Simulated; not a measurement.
# C2H8N4O2, a composed functional: a self-consistent calculation at fixed positions

Program: an electronic-structure code (development build), plane waves with its own PAW datasets. The cell is strained, with displaced atoms. It was generated, and needn't be a real material.

## Input

Lengths are in Å, energies in eV and positions fractional. Keys for the starting density, mixing and convergence are left out.

```yaml
crystal:
  lattice:
    - [5.624098, 0.06401, -0.045509]
    - [0.06401, 5.463068, 0.030506]
    - [-0.038302, 0.025675, 4.284971]
  atoms:
    - { symbol: C, position: [0.000695, 0.503697, 0.324996] }
    - { symbol: C, position: [0.498515, 0.998334, 0.671735] }
    - { symbol: H, position: [0.257219, 0.755904, 0.280796] }
    - { symbol: H, position: [0.756251, 0.740449, 0.714715] }
    - { symbol: H, position: [0.747252, 0.240902, 0.282538] }
    - { symbol: H, position: [0.241334, 0.251359, 0.719628] }
    - { symbol: H, position: [0.143819, 0.646334, 0.963635] }
    - { symbol: H, position: [0.639752, 0.858452, 0.043341] }
    - { symbol: H, position: [0.856168, 0.356628, 0.960416] }
    - { symbol: H, position: [0.355527, 0.144296, 0.035612] }
    - { symbol: "N", position: [0.148953, 0.64656, 0.173791] }
    - { symbol: "N", position: [0.645606, 0.855527, 0.828616] }
    - { symbol: "N", position: [0.854267, 0.357767, 0.180818] }
    - { symbol: "N", position: [0.356288, 0.144187, 0.829025] }
    - { symbol: O, position: [0.999658, 0.50157, 0.597008] }
    - { symbol: O, position: [0.499069, 0.997449, 0.401058] }
kpoints:
  mp_grid: { grid: [3, 4, 4], shift: [0.5, 0.0, 0.0] }
magnetization:
  spin_polarized: false
scf:
  occupations: { method: fermi_dirac }
  lower_state_search: "off"
hamiltonian:
  pseudopotentials: { kind: paw }
  xc: { exchange: { slater: 0.41, rpbe: 0.59 }, correlation: pbe }
basis:
  ecutwfc: 420
```

## Result

- Free energy: -3251.1675 eV per cell, -203.1980 eV per atom (its zero depends on the PAW datasets)
- Energy extrapolated to zero smearing: -3251.1675 eV per cell
- Valence electrons: 48
- k-points at the start of the run: 26
- Spin: not polarised

Electrons near each atom are the smooth valence density's integral over a sphere (radii in Å: C 1.06, H 0.66, N 1.02, O 0.95). The spheres may overlap, only waves up to 11 Å⁻¹ are summed, and the values aren't ionic charges.

| Atom | Electrons |
|---|---|
| C 1 | 6.22 |
| C 2 | 6.33 |
| H 3 | 1.02 |
| H 4 | 0.95 |
| H 5 | 0.99 |
| H 6 | 1.03 |
| H 7 | 1.21 |
| H 8 | 1.16 |
| H 9 | 1.10 |
| H 10 | 1.24 |
| N 11 | 5.83 |
| N 12 | 5.83 |
| N 13 | 5.80 |
| N 14 | 5.87 |
| O 15 | 6.17 |
| O 16 | 6.18 |

Long-wave Fourier components of the smooth valence density, as its integral over the cell times exp(-iG·r), in electrons:

| h k l | d, Å | Re | Im |
|---|---|---|---|
| 1 0 0 | 5.622 | -0.12 | -0.11 |
| 0 1 0 | 5.462 | 0.03 | 0.33 |
| 0 0 1 | 4.284 | -1.12 | -0.22 |
| 1 1 0 | 3.964 | -22.6 | -0.11 |
| 1 -1 0 | 3.873 | -22.5 | -0.11 |
| 1 0 -1 | 3.436 | -0.20 | 6.25 |
| 0 1 1 | 3.390 | 0.25 | 6.43 |
| 1 0 1 | 3.380 | -0.22 | -6.46 |
| 0 1 -1 | 3.352 | 0.08 | -6.39 |
| 1 1 -1 | 2.915 | 5.98 | 9.52 |
| 1 1 1 | 2.905 | 5.78 | -9.14 |
| 1 -1 -1 | 2.902 | 6.00 | -9.42 |
| 1 -1 1 | 2.844 | 6.06 | 9.23 |
| 2 0 0 | 2.811 | 6.59 | 0.15 |

This state isn't known to be the ground state.
